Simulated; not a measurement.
# Ta4Se8Ga, PBE: a self-consistent calculation at fixed positions

Program: an electronic-structure code (development build), plane waves with its own PAW datasets. The cell is disordered. It was generated, and needn't be a real material.

## Input

Lengths are in Å, energies in eV and positions fractional. Keys for the starting density, mixing and convergence are left out.

```yaml
crystal:
  lattice:
    - [6.079539, 0.127556, 1.23214]
    - [0.826015, 6.437368, 0.362109]
    - [-0.002461, 1.426902, 7.40115]
  atoms:
    - { symbol: Ta, position: [0.697192, 0.13356, 0.819355] }
    - { symbol: Ta, position: [0.702093, 0.475415, 0.422231] }
    - { symbol: Ta, position: [0.46515, 0.778825, 0.704455] }
    - { symbol: Ta, position: [0.958522, 0.683765, 0.0107] }
    - { symbol: Se, position: [0.126248, 0.118746, 0.57117] }
    - { symbol: Se, position: [0.319968, 0.888994, 0.328096] }
    - { symbol: Se, position: [0.407088, 0.495415, 0.075395] }
    - { symbol: Se, position: [0.243051, 0.018926, 0.982618] }
    - { symbol: Se, position: [0.175585, 0.515283, 0.40293] }
    - { symbol: Se, position: [0.083712, 0.252836, 0.222548] }
    - { symbol: Se, position: [0.276738, 0.380804, 0.735712] }
    - { symbol: Se, position: [0.677939, 0.165369, 0.203913] }
    - { symbol: Ga, position: [0.880745, 0.897119, 0.456735] }
kpoints:
  mp_grid: { grid: [3, 3, 3], shift: [0.0, 0.0, 0.0] }
magnetization:
  spin_polarized: false
scf:
  occupations: { method: fermi_dirac }
  lower_state_search: "off"
hamiltonian:
  pseudopotentials: { kind: paw }
  xc: pbe
basis:
  ecutwfc: 420
```

## Result

- Free energy: -87253.2491 eV per cell, -6711.7884 eV per atom (its zero depends on the PAW datasets)
- Energy extrapolated to zero smearing: -87253.0563 eV per cell
- Valence electrons: 193
- k-points at the start of the run: 14
- Spin: not polarised

Electrons near each atom are the smooth valence density's integral over a sphere (radii in Å: Ta 1.40, Se 1.40, Ga 1.40). The spheres may overlap, only waves up to 11 Å⁻¹ are summed, and the values aren't ionic charges.

| Atom | Electrons |
|---|---|
| Ta 1 | 10.70 |
| Ta 2 | 10.76 |
| Ta 3 | 10.75 |
| Ta 4 | 10.68 |
| Se 5 | 15.12 |
| Se 6 | 15.05 |
| Se 7 | 14.99 |
| Se 8 | 15.03 |
| Se 9 | 15.12 |
| Se 10 | 15.22 |
| Se 11 | 14.98 |
| Se 12 | 14.99 |
| Ga 13 | 11.90 |

Long-wave Fourier components of the smooth valence density, as its integral over the cell times exp(-iG·r), in electrons:

| h k l | d, Å | Re | Im |
|---|---|---|---|
| 0 0 1 | 7.210 | -7.83 | -22.3 |
| 0 1 0 | 6.266 | 7.19 | -19.9 |
| 1 0 0 | 6.042 | 4.51 | -37.7 |
| 0 1 1 | 5.341 | -4.25 | -1.05 |
| 1 0 1 | 5.068 | -11.4 | -11.6 |
| 1 1 0 | 4.619 | 7.03 | -0.21 |
| 1 1 1 | 4.529 | -1.40 | 1.91 |
| 1 0 -1 | 4.290 | -17.2 | 9.05 |
| 0 1 -1 | 4.289 | 3.02 | -9.15 |
| 1 -1 0 | 4.122 | 9.78 | 14.2 |
| 1 -1 -1 | 3.624 | -2.72 | -29.5 |
| 0 0 2 | 3.605 | -0.65 | 3.98 |
| 1 -1 1 | 3.534 | -10.0 | 4.25 |
| 0 1 2 | 3.469 | -17.7 | 27.3 |

This state isn't known to be the ground state.
